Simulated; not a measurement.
# Lu8Si8Al4, r2SCAN: a self-consistent calculation at fixed positions

Program: an electronic-structure code (development build), plane waves with its own PAW datasets. The cell is strained, with displaced atoms. It was generated, and needn't be a real material.

## Input

Lengths are in Å, energies in eV and positions fractional. Keys for the starting density, mixing and convergence are left out.

```yaml
crystal:
  lattice:
    - [-4.242384, 2.823216, 6.033506]
    - [4.301601, -8.170745, 1.911692]
    - [4.211792, 2.710039, 2.043107]
  atoms:
    - { symbol: Lu, position: [0.398027, 0.554106, 0.282115] }
    - { symbol: Lu, position: [0.376567, 0.056677, 0.753517] }
    - { symbol: Lu, position: [0.880033, 0.30352, 0.0321] }
    - { symbol: Lu, position: [0.892721, 0.784017, 0.507282] }
    - { symbol: Lu, position: [0.103921, 0.190875, 0.467546] }
    - { symbol: Lu, position: [0.105675, 0.678912, 0.009992] }
    - { symbol: Lu, position: [0.606735, 0.954826, 0.261949] }
    - { symbol: Lu, position: [0.587803, 0.437535, 0.718806] }
    - { symbol: Si, position: [0.2793, 0.49125, 0.759146] }
    - { symbol: Si, position: [0.251706, 0.975886, 0.263985] }
    - { symbol: Si, position: [0.749239, 0.227376, 0.514351] }
    - { symbol: Si, position: [0.747971, 0.727728, 0.018541] }
    - { symbol: Si, position: [0.250855, 0.282755, 0.953881] }
    - { symbol: Si, position: [0.256913, 0.785207, 0.496557] }
    - { symbol: Si, position: [0.727513, 0.01572, 0.740649] }
    - { symbol: Si, position: [0.77376, 0.525108, 0.228428] }
    - { symbol: Al, position: [0.979997, 0.984754, 0.005968] }
    - { symbol: Al, position: [0.976614, 0.497581, 0.53508] }
    - { symbol: Al, position: [0.477316, 0.728795, 0.750898] }
    - { symbol: Al, position: [0.489424, 0.247616, 0.268523] }
kpoints:
  mp_grid: { grid: [3, 2, 4], shift: [0.0, 0.5, 0.5] }
magnetization:
  spin_polarized: false
scf:
  occupations: { method: fermi_dirac, width: 0.0224 }
  lower_state_search: "off"
hamiltonian:
  pseudopotentials: { kind: paw }
  xc: r2scan
basis:
  ecutwfc: 500
```

## Result

- Free energy: -125235.7231 eV per cell, -6261.7862 eV per atom (its zero depends on the PAW datasets)
- Energy extrapolated to zero smearing: -125235.7185 eV per cell
- Valence electrons: 244
- k-points at the start of the run: 12
- Spin: not polarised

Electrons near each atom are the smooth valence density's integral over a sphere (radii in Å: Lu 1.40, Si 1.40, Al 1.40). The spheres may overlap, only waves up to 11 Å⁻¹ are summed, and the values aren't ionic charges.

| Atom | Electrons |
|---|---|
| Lu 1 | 23.00 |
| Lu 2 | 23.01 |
| Lu 3 | 22.99 |
| Lu 4 | 22.99 |
| Lu 5 | 22.94 |
| Lu 6 | 23.02 |
| Lu 7 | 23.01 |
| Lu 8 | 23.07 |
| Si 9 | 3.95 |
| Si 10 | 3.73 |
| Si 11 | 3.75 |
| Si 12 | 3.65 |
| Si 13 | 3.70 |
| Si 14 | 3.74 |
| Si 15 | 3.58 |
| Si 16 | 3.78 |
| Al 17 | 2.21 |
| Al 18 | 2.27 |
| Al 19 | 2.46 |
| Al 20 | 2.25 |

Long-wave Fourier components of the smooth valence density, as its integral over the cell times exp(-iG·r), in electrons:

| h k l | d, Å | Re | Im |
|---|---|---|---|
| 0 1 0 | 8.641 | -3.95 | -1.99 |
| 1 0 0 | 7.228 | -2.22 | -1.42 |
| 1 -1 0 | 7.122 | -0.69 | -4.01 |
| 0 0 1 | 5.402 | -10.0 | -8.05 |
| 1 1 0 | 4.696 | 0.13 | 2.37 |
| 0 1 1 | 4.620 | -1.00 | -1.99 |
| 1 -2 0 | 4.609 | -34.6 | 0.97 |
| 0 1 -1 | 4.542 | -39.7 | -1.58 |
| 1 0 1 | 4.441 | 11.0 | -7.16 |
| 1 -1 1 | 4.381 | -0.98 | 7.27 |
| 0 2 0 | 4.321 | 0.97 | -9.06 |
| 1 -1 -1 | 4.230 | -121 | -4.43 |
| 1 0 -1 | 4.221 | 2.56 | 6.90 |
| 2 -1 0 | 3.943 | -6.92 | -6.41 |

This state isn't known to be the ground state.
